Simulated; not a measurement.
# La4Ga8C7, r2SCAN: a self-consistent calculation at fixed positions

Program: an electronic-structure code (development build), plane waves with its own PAW datasets. The cell is a crystal's, with a point defect. It was generated, and needn't be a real material.

## Input

Lengths are in Å, energies in eV and positions fractional. Keys for the starting density, mixing and convergence are left out.

```yaml
crystal:
  lattice:
    - [6.194598, 0.035851, -0.109561]
    - [0.035851, 6.249407, 0.061696]
    - [-0.160577, 0.090424, 9.038182]
  atoms:
    - { symbol: La, position: [0.965466, 0.970771, 0.00249] }
    - { symbol: La, position: [0.014481, 0.983494, 0.500206] }
    - { symbol: La, position: [0.499867, 0.503786, 0.982148] }
    - { symbol: La, position: [0.495798, 0.486897, 0.507978] }
    - { symbol: Ga, position: [0.347294, 0.875528, 0.227029] }
    - { symbol: Ga, position: [0.385197, 0.890153, 0.737446] }
    - { symbol: Ga, position: [0.144929, 0.350229, 0.238544] }
    - { symbol: Ga, position: [0.137852, 0.384158, 0.742372] }
    - { symbol: Ga, position: [0.646394, 0.134398, 0.224924] }
    - { symbol: Ga, position: [0.632802, 0.161725, 0.758031] }
    - { symbol: Ga, position: [0.862472, 0.655612, 0.24477] }
    - { symbol: Ga, position: [0.856905, 0.642877, 0.741883] }
    - { symbol: C, position: [0.181472, 0.644678, 0.25872] }
    - { symbol: C, position: [0.181915, 0.626676, 0.743525] }
    - { symbol: C, position: [0.376509, 0.157571, 0.248777] }
    - { symbol: C, position: [0.332906, 0.168175, 0.766947] }
    - { symbol: C, position: [0.839521, 0.335671, 0.245416] }
    - { symbol: C, position: [0.679836, 0.859491, 0.250581] }
    - { symbol: C, position: [0.627149, 0.842551, 0.736518] }
kpoints:
  mp_grid: { grid: [3, 3, 2], shift: [0.5, 0.5, 0.0] }
magnetization:
  spin_polarized: false
scf:
  occupations: { method: fermi_dirac }
  lower_state_search: "off"
hamiltonian:
  pseudopotentials: { kind: paw }
  xc: r2scan
total_charge: -1
basis:
  ecutwfc: 500
```

## Result

- Free energy: -57116.8724 eV per cell, -3006.1512 eV per atom (its zero depends on the PAW datasets)
- Energy extrapolated to zero smearing: -57116.7463 eV per cell
- Valence electrons: 177
- k-points at the start of the run: 10
- Spin: not polarised

Electrons near each atom are the smooth valence density's integral over a sphere (radii in Å: La 1.40, Ga 1.40, C 1.06). The spheres may overlap, only waves up to 11 Å⁻¹ are summed, and the values aren't ionic charges.

| Atom | Electrons |
|---|---|
| La 1 | 8.22 |
| La 2 | 8.16 |
| La 3 | 8.18 |
| La 4 | 8.15 |
| Ga 5 | 13.24 |
| Ga 6 | 13.89 |
| Ga 7 | 13.17 |
| Ga 8 | 13.58 |
| Ga 9 | 14.02 |
| Ga 10 | 12.75 |
| Ga 11 | 13.24 |
| Ga 12 | 12.66 |
| C 13 | 3.99 |
| C 14 | 4.19 |
| C 15 | 4.26 |
| C 16 | 4.12 |
| C 17 | 3.98 |
| C 18 | 4.22 |
| C 19 | 4.31 |

Long-wave Fourier components of the smooth valence density, as its integral over the cell times exp(-iG·r), in electrons:

| h k l | d, Å | Re | Im |
|---|---|---|---|
| 0 0 1 | 9.033 | 3.25 | -2.20 |
| 0 1 0 | 6.248 | 3.02 | 2.41 |
| 1 0 0 | 6.191 | -4.58 | -1.73 |
| 1 0 -1 | 5.194 | -4.23 | 9.17 |
| 0 1 1 | 5.188 | 0.36 | -4.88 |
| 0 1 -1 | 5.091 | 3.95 | 2.34 |
| 1 0 1 | 5.024 | 0.43 | -3.08 |
| 0 0 2 | 4.516 | -81.6 | -10.9 |
| 1 1 0 | 4.425 | -20.8 | 9.19 |
| 1 -1 0 | 4.372 | -13.7 | -2.35 |
| 1 -1 -1 | 3.997 | -2.27 | 0.25 |
| 1 1 -1 | 3.991 | 1.40 | 5.80 |
| 1 1 1 | 3.956 | -0.99 | -0.64 |
| 1 -1 1 | 3.876 | -2.13 | 2.18 |

This state isn't known to be the ground state.
